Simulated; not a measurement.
# TeCs2Br6, revPBE with spin-orbit coupling: a self-consistent calculation at fixed positions

Program: an electronic-structure code (development build), plane waves with its own PAW datasets. The cell is a known structure type with other elements put in, at an estimated volume. It was generated, and needn't be a real material.

## Input

Lengths are in Å, energies in eV and positions fractional. Keys for the starting density, mixing and convergence are left out.

```yaml
crystal:
  lattice:
    - [0.0, 5.357416, 5.357416]
    - [5.357416, 0.0, 5.357416]
    - [5.357416, 5.357416, 0.0]
  atoms:
    - { symbol: Te, position: [0.0, 0.0, 0.0] }
    - { symbol: Cs, position: [0.25, 0.25, 0.25] }
    - { symbol: Cs, position: [0.75, 0.75, 0.75] }
    - { symbol: Br, position: [0.76, 0.24, 0.24] }
    - { symbol: Br, position: [0.24, 0.76, 0.24] }
    - { symbol: Br, position: [0.24, 0.76, 0.76] }
    - { symbol: Br, position: [0.76, 0.24, 0.76] }
    - { symbol: Br, position: [0.24, 0.24, 0.76] }
    - { symbol: Br, position: [0.76, 0.76, 0.24] }
kpoints:
  mp_grid: { grid: [3, 3, 3], shift: [0.0, 0.0, 0.0] }
magnetization:
  noncollinear: true
  spin_orbit: true
scf:
  occupations: { method: fermi_dirac }
hamiltonian:
  pseudopotentials: { kind: paw_fr }
  xc: revpbe
basis:
  ecutwfc: 420
```

## Result

- Free energy: -35089.4895 eV per cell, -3898.8322 eV per atom (its zero depends on the PAW datasets)
- Energy extrapolated to zero smearing: -35089.4895 eV per cell
- Valence electrons: 76
- k-points at the start of the run: 4
- Spin: spinor wavefunctions, with every site's spin moment under 0.01 μB

Electrons near each atom are the smooth valence density's integral over a sphere (radii in Å: Te 1.40, Cs 1.40, Br 1.40). The spheres may overlap, only waves up to 11 Å⁻¹ are summed, and the values aren't ionic charges.

| Atom | Electrons |
|---|---|
| Te 1 | 14.11 |
| Cs 2 | 6.70 |
| Cs 3 | 6.70 |
| Br 4 | 6.14 |
| Br 5 | 6.14 |
| Br 6 | 6.14 |
| Br 7 | 6.14 |
| Br 8 | 6.14 |
| Br 9 | 6.14 |

Long-wave Fourier components of the smooth valence density, as its integral over the cell times exp(-iG·r), in electrons:

| h k l | d, Å | Re | Im |
|---|---|---|---|
| 0 0 1 | 6.186 | 15.7 | 0.00 |
| 0 1 0 | 6.186 | 15.7 | 0.00 |
| 1 0 0 | 6.186 | 15.7 | 0.00 |
| 1 1 1 | 6.186 | 15.7 | 0.00 |
| 0 1 1 | 5.357 | 11.5 | 0.00 |
| 1 0 1 | 5.357 | 11.5 | 0.00 |
| 1 1 0 | 5.357 | 11.5 | 0.00 |
| 0 1 -1 | 3.788 | 11.6 | 0.00 |
| 1 0 -1 | 3.788 | 11.6 | 0.00 |
| 1 1 2 | 3.788 | 11.6 | 0.00 |
| 1 2 1 | 3.788 | 11.6 | 0.00 |
| 1 -1 0 | 3.788 | 11.6 | 0.00 |
| 2 1 1 | 3.788 | 11.6 | 0.00 |
| 1 1 -1 | 3.231 | 9.38 | 0.00 |

This state isn't known to be the ground state.
